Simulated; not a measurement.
# Zn2Li2, PBE: a self-consistent calculation at fixed positions

Program: an electronic-structure code (development build), plane waves with its own PAW datasets. The cell is strained, with displaced atoms. It was generated, and needn't be a real material.

## Input

Lengths are in Å, energies in eV and positions fractional. Keys for the starting density, mixing and convergence are left out.

```yaml
crystal:
  lattice:
    - [0.041304, 3.134504, 3.216652]
    - [3.180206, 0.002298, 3.255658]
    - [3.168922, 3.162226, 0.013582]
  atoms:
    - { symbol: Zn, position: [0.455748, 0.478358, 0.542943] }
    - { symbol: Zn, position: [0.698083, 0.757434, 0.756607] }
    - { symbol: Li, position: [0.019422, 0.02485, 0.972642] }
    - { symbol: Li, position: [0.260549, 0.217054, 0.259691] }
kpoints:
  mp_grid: { grid: [5, 5, 5], shift: [0.0, 0.5, 0.5] }
magnetization:
  spin_polarized: false
scf:
  occupations: { method: methfessel_paxton, width: 0.2742 }
  lower_state_search: "off"
hamiltonian:
  pseudopotentials: { kind: paw }
  xc: pbe
basis:
  ecutwfc: 420
```

## Result

- Free energy: -7048.1236 eV per cell, -1762.0309 eV per atom (its zero depends on the PAW datasets)
- Energy extrapolated to zero smearing: -7048.1249 eV per cell
- Valence electrons: 30
- k-points at the start of the run: 63
- Spin: not polarised

Electrons near each atom are the smooth valence density's integral over a sphere (radii in Å: Zn 1.40, Li 1.40). The spheres may overlap, only waves up to 11 Å⁻¹ are summed, and the values aren't ionic charges.

| Atom | Electrons |
|---|---|
| Zn 1 | 11.16 |
| Zn 2 | 11.16 |
| Li 3 | 2.75 |
| Li 4 | 2.70 |

Long-wave Fourier components of the smooth valence density, as its integral over the cell times exp(-iG·r), in electrons:

| h k l | d, Å | Re | Im |
|---|---|---|---|
| 1 1 1 | 3.689 | -5.14 | -8.58 |
| 0 1 0 | 3.685 | -6.34 | 5.71 |
| 0 0 1 | 3.669 | -6.68 | 10.1 |
| 1 0 0 | 3.626 | -10.0 | 3.91 |
| 1 1 0 | 3.229 | -0.47 | 0.30 |
| 0 1 1 | 3.154 | -0.02 | -0.64 |
| 1 0 1 | 3.147 | 0.37 | -2.03 |
| 1 2 1 | 2.275 | 16.6 | 3.30 |
| 0 1 -1 | 2.263 | 16.4 | 2.62 |
| 2 1 1 | 2.245 | 15.3 | 6.22 |
| 1 1 2 | 2.238 | 16.8 | 0.62 |
| 1 0 -1 | 2.238 | 15.4 | 5.65 |
| 1 -1 0 | 2.217 | 16.2 | 3.11 |
| 1 2 0 | 1.950 | -3.01 | -8.53 |

This state isn't known to be the ground state.
